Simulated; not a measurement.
# Bi2BrF4Lu, PBE: a self-consistent calculation at fixed positions

Program: an electronic-structure code (development build), plane waves with its own PAW datasets. The cell is a known structure type with other elements put in, then strained and with its atoms displaced. It was generated, and needn't be a real material.

## Input

Lengths are in Å, energies in eV and positions fractional. Keys for the starting density, mixing and convergence are left out.

```yaml
crystal:
  lattice:
    - [3.97238, -0.000916, -0.000772]
    - [-0.000916, 3.971492, -0.000332]
    - [-0.001903, -0.000819, 9.793592]
  atoms:
    - { symbol: Bi, position: [0.487044, 0.511841, 0.753582] }
    - { symbol: Bi, position: [0.499685, 0.50022, 0.247753] }
    - { symbol: Br, position: [0.996442, 0.016343, 0.502003] }
    - { symbol: F, position: [0.525147, 0.020246, 0.863427] }
    - { symbol: F, position: [0.018162, 0.495385, 0.857723] }
    - { symbol: F, position: [0.490308, 0.036431, 0.138099] }
    - { symbol: F, position: [0.996307, 0.492495, 0.137314] }
    - { symbol: Lu, position: [0.995854, 0.004854, 0.000541] }
kpoints:
  mp_grid: { grid: [5, 5, 2], shift: [0.5, 0.5, 0.0] }
magnetization:
  spin_polarized: false
scf:
  occupations: { method: fermi_dirac }
  lower_state_search: "off"
hamiltonian:
  pseudopotentials: { kind: paw }
  xc: pbe
basis:
  ecutwfc: 420
```

## Result

- Free energy: -45541.5997 eV per cell, -5692.7000 eV per atom (its zero depends on the PAW datasets)
- Energy extrapolated to zero smearing: -45541.5105 eV per cell
- Valence electrons: 90
- k-points at the start of the run: 26
- Spin: not polarised

Electrons near each atom are the smooth valence density's integral over a sphere (radii in Å: Bi 1.40, Br 1.40, F 0.96, Lu 1.40). The spheres may overlap, only waves up to 11 Å⁻¹ are summed, and the values aren't ionic charges.

| Atom | Electrons |
|---|---|
| Bi 1 | 12.80 |
| Bi 2 | 12.79 |
| Br 3 | 5.95 |
| F 4 | 6.76 |
| F 5 | 6.77 |
| F 6 | 6.77 |
| F 7 | 6.76 |
| Lu 8 | 22.73 |

Long-wave Fourier components of the smooth valence density, as its integral over the cell times exp(-iG·r), in electrons:

| h k l | d, Å | Re | Im |
|---|---|---|---|
| 0 0 1 | 9.794 | 35.3 | 0.09 |
| 0 0 2 | 4.897 | -0.59 | -0.14 |
| 1 0 0 | 3.972 | 3.70 | -0.17 |
| 0 1 0 | 3.971 | 3.48 | -2.82 |
| 1 0 -1 | 3.682 | 14.0 | 0.29 |
| 0 1 -1 | 3.681 | 15.8 | -1.68 |
| 1 0 1 | 3.681 | 14.8 | 0.63 |
| 0 1 1 | 3.680 | 13.4 | -1.78 |
| 0 0 3 | 3.264 | -5.54 | -0.35 |
| 1 0 -2 | 3.086 | 36.6 | 1.62 |
| 0 1 -2 | 3.085 | 37.4 | -0.90 |
| 1 0 2 | 3.084 | 35.6 | 0.85 |
| 0 1 2 | 3.084 | 36.1 | -1.23 |
| 1 -1 0 | 2.809 | 12.9 | 1.98 |

This state isn't known to be the ground state.
